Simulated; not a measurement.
# Au2Bi4, a composed functional: a self-consistent calculation at fixed positions

Program: an electronic-structure code (development build), plane waves with its own PAW datasets. The cell is a known structure type with other elements put in, then strained and with its atoms displaced. It was generated, and needn't be a real material.

## Input

Lengths are in Å, energies in eV and positions fractional. Keys for the starting density, mixing and convergence are left out.

```yaml
crystal:
  lattice:
    - [-0.015364, 0.00551, 5.663437]
    - [3.648733, -3.650964, 2.818188]
    - [3.701003, 3.68787, -2.838106]
  atoms:
    - { symbol: Au, position: [0.244711, 0.032463, 0.026103] }
    - { symbol: Au, position: [0.735978, 0.939326, 0.996242] }
    - { symbol: Bi, position: [0.64967, 0.56816, 0.825739] }
    - { symbol: Bi, position: [0.059229, 0.211351, 0.404594] }
    - { symbol: Bi, position: [0.390208, 0.470778, 0.103772] }
    - { symbol: Bi, position: [0.828544, 0.81316, 0.412248] }
kpoints:
  mp_grid: { grid: [4, 4, 4], shift: [0.0, 0.5, 0.0] }
magnetization:
  spin_polarized: false
scf:
  occupations: { method: fermi_dirac }
  lower_state_search: "off"
hamiltonian:
  pseudopotentials: { kind: paw }
  xc: { exchange: rpw86, correlation: none }
basis:
  ecutwfc: 420
```

## Result

- Free energy: -75557.7496 eV per cell, -12592.9583 eV per atom (its zero depends on the PAW datasets)
- Energy extrapolated to zero smearing: -75557.7080 eV per cell
- Valence electrons: 98
- k-points at the start of the run: 32
- Spin: not polarised

Electrons near each atom are the smooth valence density's integral over a sphere (radii in Å: Au 1.40, Bi 1.40). The spheres may overlap, only waves up to 11 Å⁻¹ are summed, and the values aren't ionic charges.

| Atom | Electrons |
|---|---|
| Au 1 | 17.99 |
| Au 2 | 18.30 |
| Bi 3 | 13.09 |
| Bi 4 | 12.93 |
| Bi 5 | 12.93 |
| Bi 6 | 13.00 |

Long-wave Fourier components of the smooth valence density, as its integral over the cell times exp(-iG·r), in electrons:

| h k l | d, Å | Re | Im |
|---|---|---|---|
| 0 0 1 | 5.221 | 26.7 | -11.7 |
| 0 1 0 | 5.169 | 15.5 | 4.84 |
| 1 0 -1 | 4.498 | -11.1 | 2.89 |
| 1 0 0 | 4.489 | -0.34 | 7.39 |
| 1 1 -1 | 4.481 | -5.91 | -0.12 |
| 1 1 0 | 4.474 | -8.41 | -6.08 |
| 0 1 1 | 3.675 | 3.62 | -4.16 |
| 0 1 -1 | 3.672 | 15.1 | 9.98 |
| 1 0 -2 | 2.856 | 21.5 | -13.6 |
| 1 1 -2 | 2.851 | -18.1 | 13.3 |
| 1 0 1 | 2.849 | -24.3 | -10.5 |
| 1 1 1 | 2.846 | 9.05 | 3.09 |
| 1 -1 -1 | 2.841 | -2.31 | 1.54 |
| 1 -1 0 | 2.838 | 30.4 | 5.09 |

This state isn't known to be the ground state.
